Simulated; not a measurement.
# YGe2Rh2, PBE: a self-consistent calculation at fixed positions

Program: an electronic-structure code (development build), plane waves with its own PAW datasets. The cell matches entry 1538025 of the Crystallography Open Database, at 0.982 times its volume per atom.

## Input

Lengths are in Å, energies in eV and positions fractional. Keys for the starting density, mixing and convergence are left out.

```yaml
crystal:
  lattice:
    - [0.0, 4.078406, 0.0]
    - [4.078406, 0.0, 0.0]
    - [2.039203, 2.039203, -5.072909]
  atoms:
    - { symbol: "Y", position: [0.0, 0.0, 0.0] }
    - { symbol: Ge, position: [0.378, 0.378, 0.244] }
    - { symbol: Ge, position: [0.622, 0.622, 0.756] }
    - { symbol: Rh, position: [0.75, 0.25, 0.5] }
    - { symbol: Rh, position: [0.25, 0.75, 0.5] }
kpoints:
  mp_grid: { grid: [5, 5, 4], shift: [0.0, 0.0, 0.5] }
magnetization:
  spin_polarized: false
scf:
  occupations: { method: fermi_dirac }
  lower_state_search: "off"
hamiltonian:
  pseudopotentials: { kind: paw }
  xc: pbe
basis:
  ecutwfc: 420
```

## Result

- Free energy: -25248.7922 eV per cell, -5049.7584 eV per atom (its zero depends on the PAW datasets)
- Energy extrapolated to zero smearing: -25248.7548 eV per cell
- Valence electrons: 73
- k-points at the start of the run: 30
- Spin: not polarised

Electrons near each atom are the smooth valence density's integral over a sphere (radii in Å: Y 1.40, Ge 1.40, Rh 1.40). The spheres may overlap, only waves up to 11 Å⁻¹ are summed, and the values aren't ionic charges.

| Atom | Electrons |
|---|---|
| Y 1 | 8.90 |
| Ge 2 | 13.51 |
| Ge 3 | 13.51 |
| Rh 4 | 16.56 |
| Rh 5 | 16.56 |

Long-wave Fourier components of the smooth valence density, as its integral over the cell times exp(-iG·r), in electrons:

| h k l | d, Å | Re | Im |
|---|---|---|---|
| 0 0 1 | 5.073 | -19.6 | 0.00 |
| 0 1 0 | 3.784 | -9.05 | 0.00 |
| 0 1 1 | 3.784 | -9.06 | 0.00 |
| 1 0 0 | 3.784 | -9.05 | 0.00 |
| 1 0 1 | 3.784 | -9.06 | 0.00 |
| 1 1 1 | 2.884 | 3.10 | 0.00 |
| 1 -1 0 | 2.884 | 3.10 | 0.00 |
| 0 1 2 | 2.603 | 16.2 | 0.00 |
| 0 1 -1 | 2.603 | 16.2 | 0.00 |
| 1 0 2 | 2.603 | 16.2 | 0.00 |
| 1 0 -1 | 2.603 | 16.2 | 0.00 |
| 0 0 2 | 2.537 | 4.87 | 0.00 |
| 1 1 0 | 2.507 | 22.7 | 0.00 |
| 1 1 2 | 2.507 | 22.7 | 0.00 |

This state isn't known to be the ground state.
